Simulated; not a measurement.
# LaFeB3, PBE: a self-consistent calculation at fixed positions

Program: an electronic-structure code (development build), plane waves with its own PAW datasets. The cell is a known structure type with other elements put in, then strained and with its atoms displaced. It was generated, and needn't be a real material.

## Input

Lengths are in Å, energies in eV and positions fractional. Keys for the starting density, mixing and convergence are left out.

```yaml
crystal:
  lattice:
    - [-0.0402, 3.89623, 0.058407]
    - [3.879457, -0.0402, 0.059261]
    - [1.851948, 1.86131, -4.376405]
  atoms:
    - { symbol: La, position: [0.938524, 0.967758, 0.033454] }
    - { symbol: Fe, position: [0.644733, 0.666833, 0.666912] }
    - { symbol: B, position: [0.464944, 0.412794, 0.157266] }
    - { symbol: B, position: [0.716656, 0.216857, 0.506557] }
    - { symbol: B, position: [0.293153, 0.703811, 0.562804] }
kpoints:
  mp_grid: { grid: [5, 5, 4], shift: [0.5, 0.5, 0.0] }
magnetization:
  spin_polarized: false
scf:
  occupations: { method: fermi_dirac }
  lower_state_search: "off"
hamiltonian:
  pseudopotentials: { kind: paw }
  xc: pbe
basis:
  ecutwfc: 420
```

## Result

- Free energy: -11195.1602 eV per cell, -2239.0320 eV per atom (its zero depends on the PAW datasets)
- Energy extrapolated to zero smearing: -11195.0956 eV per cell
- Valence electrons: 36
- k-points at the start of the run: 51
- Spin: not polarised

Electrons near each atom are the smooth valence density's integral over a sphere (radii in Å: La 1.40, Fe 1.40, B 1.15). The spheres may overlap, only waves up to 11 Å⁻¹ are summed, and the values aren't ionic charges.

| Atom | Electrons |
|---|---|
| La 1 | 8.40 |
| Fe 2 | 16.73 |
| B 3 | 2.48 |
| B 4 | 2.64 |
| B 5 | 3.23 |

Long-wave Fourier components of the smooth valence density, as its integral over the cell times exp(-iG·r), in electrons:

| h k l | d, Å | Re | Im |
|---|---|---|---|
| 0 0 1 | 4.432 | -3.06 | 9.56 |
| 1 0 0 | 3.606 | -5.37 | 11.7 |
| 0 1 0 | 3.594 | -2.69 | 11.1 |
| 1 0 1 | 3.526 | 0.57 | -9.92 |
| 0 1 1 | 3.513 | -3.11 | -10.2 |
| 1 -1 0 | 2.777 | 13.2 | 2.52 |
| 1 1 1 | 2.719 | 12.8 | 2.51 |
| 1 0 -1 | 2.389 | 11.5 | 2.07 |
| 0 1 -1 | 2.386 | 12.3 | 0.24 |
| 1 1 0 | 2.363 | 0.53 | -6.82 |
| 1 -1 1 | 2.354 | -2.26 | 5.99 |
| 1 -1 -1 | 2.353 | 0.85 | -7.77 |
| 1 0 2 | 2.320 | 11.1 | 2.43 |
| 0 1 2 | 2.316 | 12.1 | 0.19 |

This state isn't known to be the ground state.
